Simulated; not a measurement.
# SnCs2I6, PBE: a self-consistent calculation at fixed positions

Program: an electronic-structure code (development build), plane waves with its own PAW datasets. The cell matches entry 1010053 of the Crystallography Open Database, at 0.996 times its volume per atom.

## Input

Lengths are in Å, energies in eV and positions fractional. Keys for the starting density, mixing and convergence are left out.

```yaml
crystal:
  lattice:
    - [0.0, 5.807368, 5.807368]
    - [5.807368, 0.0, 5.807368]
    - [5.807368, 5.807368, 0.0]
  atoms:
    - { symbol: Sn, position: [0.0, 0.0, 0.0] }
    - { symbol: Cs, position: [0.25, 0.25, 0.25] }
    - { symbol: Cs, position: [0.75, 0.75, 0.75] }
    - { symbol: I, position: [0.755, 0.245, 0.245] }
    - { symbol: I, position: [0.245, 0.755, 0.245] }
    - { symbol: I, position: [0.245, 0.755, 0.755] }
    - { symbol: I, position: [0.755, 0.245, 0.755] }
    - { symbol: I, position: [0.245, 0.245, 0.755] }
    - { symbol: I, position: [0.755, 0.755, 0.245] }
kpoints:
  mp_grid: { grid: [3, 3, 3], shift: [0.0, 0.0, 0.0] }
magnetization:
  spin_polarized: false
scf:
  occupations: { method: fermi_dirac }
  lower_state_search: "off"
hamiltonian:
  pseudopotentials: { kind: paw }
  xc: pbe
basis:
  ecutwfc: 420
```

## Result

- Free energy: -62451.3452 eV per cell, -6939.0384 eV per atom (its zero depends on the PAW datasets)
- Energy extrapolated to zero smearing: -62451.3304 eV per cell
- Valence electrons: 134
- k-points at the start of the run: 4
- Spin: not polarised

Electrons near each atom are the smooth valence density's integral over a sphere (radii in Å: Sn 1.40, Cs 1.40, I 1.40). The spheres may overlap, only waves up to 11 Å⁻¹ are summed, and the values aren't ionic charges.

| Atom | Electrons |
|---|---|
| Sn 1 | 12.15 |
| Cs 2 | 6.69 |
| Cs 3 | 6.69 |
| I 4 | 15.12 |
| I 5 | 15.12 |
| I 6 | 15.12 |
| I 7 | 15.12 |
| I 8 | 15.12 |
| I 9 | 15.12 |

Long-wave Fourier components of the smooth valence density, as its integral over the cell times exp(-iG·r), in electrons:

| h k l | d, Å | Re | Im |
|---|---|---|---|
| 0 0 1 | 6.706 | 15.0 | 0.00 |
| 0 1 0 | 6.706 | 15.0 | 0.00 |
| 1 0 0 | 6.706 | 15.0 | 0.00 |
| 1 1 1 | 6.706 | 15.0 | 0.00 |
| 0 1 1 | 5.807 | 27.9 | 0.00 |
| 1 0 1 | 5.807 | 27.9 | 0.00 |
| 1 1 0 | 5.807 | 27.9 | 0.00 |
| 0 1 -1 | 4.106 | -5.72 | 0.00 |
| 1 0 -1 | 4.106 | -5.72 | 0.00 |
| 1 1 2 | 4.106 | -5.72 | 0.00 |
| 1 2 1 | 4.106 | -5.72 | 0.00 |
| 1 -1 0 | 4.106 | -5.72 | 0.00 |
| 2 1 1 | 4.106 | -5.72 | 0.00 |
| 0 1 2 | 3.502 | 8.36 | 0.00 |

This state isn't known to be the ground state.
